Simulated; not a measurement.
# Y6S3O6, r2SCAN: a self-consistent calculation at fixed positions

Program: an electronic-structure code (development build), plane waves with its own PAW datasets. The cell is a slab in vacuum. It was generated, and needn't be a real material.

## Input

Lengths are in Å, energies in eV and positions fractional. Keys for the starting density, mixing and convergence are left out.

```yaml
crystal:
  lattice:
    - [3.841171, 0.0, 0.0]
    - [0.072353, 6.71956, 0.0]
    - [0.0, 0.0, 19.351318]
  atoms:
    - { symbol: "Y", position: [0.42838, 0.280247, 0.028141] }
    - { symbol: "Y", position: [0.920131, 0.293376, 0.200275] }
    - { symbol: "Y", position: [0.46946, 0.314082, 0.372306] }
    - { symbol: "Y", position: [0.934115, 0.733118, 0.08762] }
    - { symbol: "Y", position: [0.443218, 0.729464, 0.260983] }
    - { symbol: "Y", position: [0.974911, 0.741056, 0.431925] }
    - { symbol: S, position: [0.434225, 0.014136, 0.142472] }
    - { symbol: S, position: [0.94991, 0.015466, 0.316573] }
    - { symbol: S, position: [0.473355, 0.02907, 0.489823] }
    - { symbol: O, position: [0.396577, 0.629316, 0.030344] }
    - { symbol: O, position: [0.943264, 0.641764, 0.202755] }
    - { symbol: O, position: [0.454096, 0.651142, 0.372402] }
    - { symbol: O, position: [0.923678, 0.370306, 0.085947] }
    - { symbol: O, position: [0.435067, 0.384977, 0.260604] }
    - { symbol: O, position: [0.961323, 0.396153, 0.431225] }
kpoints:
  mp_grid: { grid: [5, 3, 1], shift: [0.5, 0.5, 0.0] }
magnetization:
  spin_polarized: false
scf:
  occupations: { method: fermi_dirac }
  lower_state_search: "off"
hamiltonian:
  pseudopotentials: { kind: paw }
  xc: r2scan
basis:
  ecutwfc: 500
```

## Result

- Free energy: -29316.5015 eV per cell, -1954.4334 eV per atom (its zero depends on the PAW datasets)
- Energy extrapolated to zero smearing: -29316.4169 eV per cell
- Valence electrons: 120
- k-points at the start of the run: 8
- Spin: not polarised

Electrons near each atom are the smooth valence density's integral over a sphere (radii in Å: Y 1.40, S 1.32, O 0.95). The spheres may overlap, only waves up to 11 Å⁻¹ are summed, and the values aren't ionic charges.

| Atom | Electrons |
|---|---|
| Y 1 | 8.75 |
| Y 2 | 8.85 |
| Y 3 | 8.92 |
| Y 4 | 8.82 |
| Y 5 | 8.90 |
| Y 6 | 8.77 |
| S 7 | 5.45 |
| S 8 | 5.43 |
| S 9 | 5.11 |
| O 10 | 5.64 |
| O 11 | 5.73 |
| O 12 | 5.76 |
| O 13 | 5.71 |
| O 14 | 5.75 |
| O 15 | 5.64 |

Long-wave Fourier components of the smooth valence density, as its integral over the cell times exp(-iG·r), in electrons:

| h k l | d, Å | Re | Im |
|---|---|---|---|
| 0 0 1 | 19.351 | 3.01 | -73.6 |
| 0 0 2 | 9.676 | 3.78 | 0.53 |
| 0 1 0 | 6.720 | -18.6 | 1.03 |
| 0 0 3 | 6.450 | 4.86 | -24.6 |
| 0 1 1 | 6.348 | -4.16 | 9.44 |
| 0 1 -1 | 6.348 | -7.43 | -16.3 |
| 0 1 2 | 5.519 | -0.99 | -2.83 |
| 0 1 -2 | 5.519 | 1.17 | 1.26 |
| 0 0 4 | 4.838 | 3.94 | -0.07 |
| 0 1 3 | 4.653 | -6.38 | 4.28 |
| 0 1 -3 | 4.653 | -10.0 | -8.68 |
| 0 1 4 | 3.926 | -1.57 | -2.34 |
| 0 1 -4 | 3.926 | -1.48 | 1.60 |
| 0 0 5 | 3.870 | 10.7 | -22.5 |

This state isn't known to be the ground state.
